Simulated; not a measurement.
# PtZnOs2Ti2, LDA: a self-consistent calculation at fixed positions

Program: an electronic-structure code (development build), plane waves with its own PAW datasets. The cell is a stack of two films. It was generated, and needn't be a real material.

## Input

Lengths are in Å, energies in eV and positions fractional. Keys for the starting density, mixing and convergence are left out.

```yaml
crystal:
  lattice:
    - [2.968175, 0.008736, -0.008309]
    - [0.009685, 3.268132, 0.009774]
    - [-0.026596, 0.028219, 9.475814]
  atoms:
    - { symbol: Pt, position: [0.213881, 0.990587, 0.225873] }
    - { symbol: Zn, position: [0.676478, 0.471903, 0.087008] }
    - { symbol: Os, position: [0.005431, 0.25916, 0.597488] }
    - { symbol: Os, position: [0.003393, 0.214066, 0.896962] }
    - { symbol: Ti, position: [0.537477, 0.730763, 0.438336] }
    - { symbol: Ti, position: [0.530687, 0.726966, 0.737814] }
kpoints:
  mp_grid: { grid: [6, 6, 2], shift: [0.0, 0.0, 0.5] }
magnetization:
  spin_polarized: false
scf:
  occupations: { method: methfessel_paxton, width: 0.0841 }
  lower_state_search: "off"
hamiltonian:
  pseudopotentials: { kind: paw }
  xc: lda
basis:
  ecutwfc: 420
```

## Result

- Free energy: -42629.2548 eV per cell, -7104.8758 eV per atom (its zero depends on the PAW datasets)
- Energy extrapolated to zero smearing: -42629.2541 eV per cell
- Valence electrons: 86
- k-points at the start of the run: 36
- Spin: not polarised

Electrons near each atom are the smooth valence density's integral over a sphere (radii in Å: Pt 1.40, Zn 1.40, Os 1.40, Ti 1.40). The spheres may overlap, only waves up to 11 Å⁻¹ are summed, and the values aren't ionic charges.

| Atom | Electrons |
|---|---|
| Pt 1 | 17.11 |
| Zn 2 | 11.95 |
| Os 3 | 15.14 |
| Os 4 | 14.95 |
| Ti 5 | 11.24 |
| Ti 6 | 11.55 |

Long-wave Fourier components of the smooth valence density, as its integral over the cell times exp(-iG·r), in electrons:

| h k l | d, Å | Re | Im |
|---|---|---|---|
| 0 0 1 | 9.476 | 0.77 | 1.92 |
| 0 0 2 | 4.738 | -4.13 | -7.86 |
| 0 1 0 | 3.268 | 2.51 | -4.92 |
| 0 0 3 | 3.159 | -7.89 | 5.36 |
| 0 1 1 | 3.095 | 3.66 | -14.7 |
| 0 1 -1 | 3.084 | -8.70 | -1.79 |
| 1 0 0 | 2.968 | 2.49 | -0.35 |
| 1 0 -1 | 2.837 | 10.4 | -2.15 |
| 1 0 1 | 2.828 | -2.82 | 8.64 |
| 0 1 2 | 2.698 | -16.8 | -2.01 |
| 0 1 -2 | 2.683 | -7.48 | -13.6 |
| 1 0 -2 | 2.522 | 0.21 | 11.9 |
| 1 0 2 | 2.509 | 5.24 | 10.5 |
| 0 0 4 | 2.369 | -2.56 | 5.54 |

This state isn't known to be the ground state.
